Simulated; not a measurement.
# Hf4Ga4Mg2, PBE: a self-consistent calculation at fixed positions

Program: an electronic-structure code (development build), plane waves with its own PAW datasets. The cell is a known structure type with other elements put in, then strained and with its atoms displaced. It was generated, and needn't be a real material.

## Input

Lengths are in Å, energies in eV and positions fractional. Keys for the starting density, mixing and convergence are left out.

```yaml
crystal:
  lattice:
    - [6.978508, 0.075836, -0.073427]
    - [0.075836, 7.068418, 0.017053]
    - [-0.040178, 0.009331, 3.787891]
  atoms:
    - { symbol: Hf, position: [0.169336, 0.670575, 0.493407] }
    - { symbol: Hf, position: [0.323049, 0.171984, 0.491767] }
    - { symbol: Hf, position: [0.824782, 0.338306, 0.473211] }
    - { symbol: Hf, position: [0.677595, 0.829796, 0.50112] }
    - { symbol: Ga, position: [0.379261, 0.870724, 0.004656] }
    - { symbol: Ga, position: [0.12287, 0.375065, 0.018264] }
    - { symbol: Ga, position: [0.621061, 0.120257, 0.012953] }
    - { symbol: Ga, position: [0.88262, 0.624643, 0.004241] }
    - { symbol: Mg, position: [0.999148, 0.000638, 0.026636] }
    - { symbol: Mg, position: [0.510253, 0.500805, 0.998885] }
kpoints:
  mp_grid: { grid: [3, 3, 5], shift: [0.5, 0.5, 0.0] }
magnetization:
  spin_polarized: false
scf:
  occupations: { method: fermi_dirac }
  lower_state_search: "off"
hamiltonian:
  pseudopotentials: { kind: paw }
  xc: pbe
basis:
  ecutwfc: 420
```

## Result

- Free energy: -81868.5196 eV per cell, -8186.8520 eV per atom (its zero depends on the PAW datasets)
- Energy extrapolated to zero smearing: -81868.4487 eV per cell
- Valence electrons: 176
- k-points at the start of the run: 23
- Spin: not polarised

Electrons near each atom are the smooth valence density's integral over a sphere (radii in Å: Hf 1.40, Ga 1.40, Mg 1.40). The spheres may overlap, only waves up to 11 Å⁻¹ are summed, and the values aren't ionic charges.

| Atom | Electrons |
|---|---|
| Hf 1 | 23.91 |
| Hf 2 | 23.91 |
| Hf 3 | 23.92 |
| Hf 4 | 23.93 |
| Ga 5 | 12.43 |
| Ga 6 | 12.48 |
| Ga 7 | 12.44 |
| Ga 8 | 12.53 |
| Mg 9 | 9.08 |
| Mg 10 | 9.09 |

Long-wave Fourier components of the smooth valence density, as its integral over the cell times exp(-iG·r), in electrons:

| h k l | d, Å | Re | Im |
|---|---|---|---|
| 0 1 0 | 7.067 | -1.30 | 1.02 |
| 1 0 0 | 6.976 | 1.43 | 0.82 |
| 1 1 0 | 5.019 | -26.8 | -0.12 |
| 1 -1 0 | 4.912 | -24.4 | -1.71 |
| 0 0 1 | 3.787 | -22.5 | -8.92 |
| 0 2 0 | 3.534 | -24.4 | 1.16 |
| 2 0 0 | 3.488 | -27.1 | -1.64 |
| 1 0 -1 | 3.358 | -1.85 | 3.09 |
| 0 1 1 | 3.345 | -3.11 | 0.31 |
| 0 1 -1 | 3.331 | 4.67 | -0.74 |
| 1 0 1 | 3.299 | -0.09 | -2.76 |
| 1 2 0 | 3.180 | -28.4 | 2.65 |
| 2 1 0 | 3.155 | 23.7 | 1.35 |
| 1 -2 0 | 3.125 | 28.7 | 3.24 |

This state isn't known to be the ground state.
